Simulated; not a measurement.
# Ga6Pt6Mn6, r2SCAN: a self-consistent calculation at fixed positions

Program: an electronic-structure code (development build), plane waves with its own PAW datasets. The cell is a slab in vacuum. It was generated, and needn't be a real material.

## Input

Lengths are in Å, energies in eV and positions fractional. Keys for the starting density, mixing and convergence are left out.

```yaml
crystal:
  lattice:
    - [4.296614, 0.0, 0.0]
    - [2.14859, 3.738683, 0.0]
    - [0.0, 0.0, 26.139462]
  atoms:
    - { symbol: Ga, position: [0.65703, 0.595615, 0.176249] }
    - { symbol: Ga, position: [0.652902, 0.665438, 0.396136] }
    - { symbol: Ga, position: [0.66567, 0.650803, 0.603828] }
    - { symbol: Ga, position: [0.331488, 0.332707, 0.074064] }
    - { symbol: Ga, position: [0.3201, 0.383148, 0.286664] }
    - { symbol: Ga, position: [0.345078, 0.353432, 0.49563] }
    - { symbol: Pt, position: [0.65496, 0.673291, 0.072966] }
    - { symbol: Pt, position: [0.684202, 0.654076, 0.286779] }
    - { symbol: Pt, position: [0.693408, 0.645198, 0.511238] }
    - { symbol: Pt, position: [0.315921, 0.345985, 0.193397] }
    - { symbol: Pt, position: [0.334237, 0.34099, 0.402366] }
    - { symbol: Pt, position: [0.317783, 0.360112, 0.607653] }
    - { symbol: Mn, position: [0.99515, 0.985133, 0.030822] }
    - { symbol: Mn, position: [0.018677, 0.988474, 0.241518] }
    - { symbol: Mn, position: [0.951965, 0.96974, 0.452883] }
    - { symbol: Mn, position: [0.998265, 0.089361, 0.135369] }
    - { symbol: Mn, position: [0.996968, 0.960832, 0.34071] }
    - { symbol: Mn, position: [0.013194, 0.003809, 0.552692] }
kpoints:
  mp_grid: { grid: [5, 5, 1], shift: [0.0, 0.5, 0.0] }
magnetization:
  spin_polarized: false
scf:
  occupations: { method: fermi_dirac, width: 0.035 }
  lower_state_search: "off"
hamiltonian:
  pseudopotentials: { kind: paw }
  xc: r2scan
basis:
  ecutwfc: 500
```

## Result

- Free energy: -121377.8655 eV per cell, -6743.2148 eV per atom (its zero depends on the PAW datasets)
- Energy extrapolated to zero smearing: -121377.7948 eV per cell
- Valence electrons: 276
- k-points at the start of the run: 13
- Spin: not polarised

Electrons near each atom are the smooth valence density's integral over a sphere (radii in Å: Ga 1.40, Pt 1.40, Mn 1.40). The spheres may overlap, only waves up to 11 Å⁻¹ are summed, and the values aren't ionic charges.

| Atom | Electrons |
|---|---|
| Ga 1 | 12.63 |
| Ga 2 | 12.31 |
| Ga 3 | 12.39 |
| Ga 4 | 12.32 |
| Ga 5 | 12.62 |
| Ga 6 | 12.53 |
| Pt 7 | 17.18 |
| Pt 8 | 17.17 |
| Pt 9 | 17.27 |
| Pt 10 | 17.25 |
| Pt 11 | 17.23 |
| Pt 12 | 17.03 |
| Mn 13 | 14.14 |
| Mn 14 | 14.47 |
| Mn 15 | 14.47 |
| Mn 16 | 14.49 |
| Mn 17 | 14.29 |
| Mn 18 | 14.33 |

Long-wave Fourier components of the smooth valence density, as the integral over the cell of the density times exp(-iG·r), in electrons:

| h k l | d, Å | Re | Im |
|---|---|---|---|
| 0 0 1 | 26.140 | -58.5 | -111 |
| 0 0 2 | 13.070 | 31.3 | -43.8 |
| 0 0 3 | 8.713 | -15.2 | 2.68 |
| 0 0 4 | 6.535 | -2.36 | -35.9 |
| 0 0 5 | 5.228 | 9.08 | -19.8 |
| 0 0 6 | 4.357 | -20.4 | -6.99 |
| 0 1 0 | 3.739 | -14.2 | 0.37 |
| 0 0 7 | 3.734 | -6.11 | -22.5 |
| 1 1 0 | 3.725 | 8.64 | 2.32 |
| 1 0 0 | 3.725 | 4.10 | 0.88 |
| 0 1 1 | 3.701 | 11.2 | -3.74 |
| 0 1 -1 | 3.701 | 13.4 | -6.18 |
| 1 1 1 | 3.688 | 5.91 | -23.4 |
| 1 1 -1 | 3.688 | 7.88 | -4.20 |

This state isn't known to be the ground state. Spin polarisation was switched off, and a magnetic state may lie much lower.
